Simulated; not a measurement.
# InLi2Au, PBE: a self-consistent calculation at fixed positions

Program: an electronic-structure code (development build), plane waves with its own PAW datasets. The cell is strained, with displaced atoms. It was generated, and needn't be a real material.

## Input

Lengths are in Å, energies in eV and positions fractional. Keys for the starting density, mixing and convergence are left out.

```yaml
crystal:
  lattice:
    - [0.044419, 3.310792, 3.33459]
    - [3.26044, 0.056168, 3.322842]
    - [3.293012, 3.331616, 0.023596]
  atoms:
    - { symbol: In, position: [0.992019, 0.021777, 0.977354] }
    - { symbol: Li, position: [0.118639, 0.337694, 0.169357] }
    - { symbol: Au, position: [0.688253, 0.816204, 0.728018] }
    - { symbol: Li, position: [0.505958, 0.528632, 0.449425] }
kpoints:
  mp_grid: { grid: [5, 5, 5], shift: [0.0, 0.0, 0.5] }
magnetization:
  spin_polarized: false
scf:
  occupations: { method: fermi_dirac }
  lower_state_search: "off"
hamiltonian:
  pseudopotentials: { kind: paw }
  xc: pbe
basis:
  ecutwfc: 420
```

## Result

- Free energy: -19157.9603 eV per cell, -4789.4901 eV per atom (its zero depends on the PAW datasets)
- Energy extrapolated to zero smearing: -19157.9360 eV per cell
- Valence electrons: 38
- k-points at the start of the run: 63
- Spin: not polarised

Electrons near each atom are the smooth valence density's integral over a sphere (radii in Å: In 1.40, Li 1.40, Au 1.40). The spheres may overlap, only waves up to 11 Å⁻¹ are summed, and the values aren't ionic charges.

| Atom | Electrons |
|---|---|
| In 1 | 11.55 |
| Li 2 | 2.80 |
| Au 3 | 17.87 |
| Li 4 | 2.73 |

Long-wave Fourier components of the smooth valence density, as its integral over the cell times exp(-iG·r), in electrons:

| h k l | d, Å | Re | Im |
|---|---|---|---|
| 1 1 1 | 3.844 | 7.00 | -12.2 |
| 0 0 1 | 3.808 | 6.07 | 12.6 |
| 1 0 0 | 3.775 | 3.15 | 12.0 |
| 0 1 0 | 3.757 | 11.3 | 10.0 |
| 1 1 0 | 3.317 | -4.50 | -1.30 |
| 1 0 1 | 3.292 | -1.47 | -6.15 |
| 0 1 1 | 3.254 | -3.97 | 3.83 |
| 2 1 1 | 2.349 | 15.1 | 6.55 |
| 1 1 2 | 2.342 | 16.2 | 5.49 |
| 1 2 1 | 2.327 | 17.2 | -2.88 |
| 0 1 -1 | 2.324 | 15.2 | -8.35 |
| 1 0 -1 | 2.319 | 17.2 | 1.59 |
| 1 -1 0 | 2.288 | 13.4 | 9.01 |
| 2 2 1 | 2.007 | 3.97 | 6.30 |

This state isn't known to be the ground state.
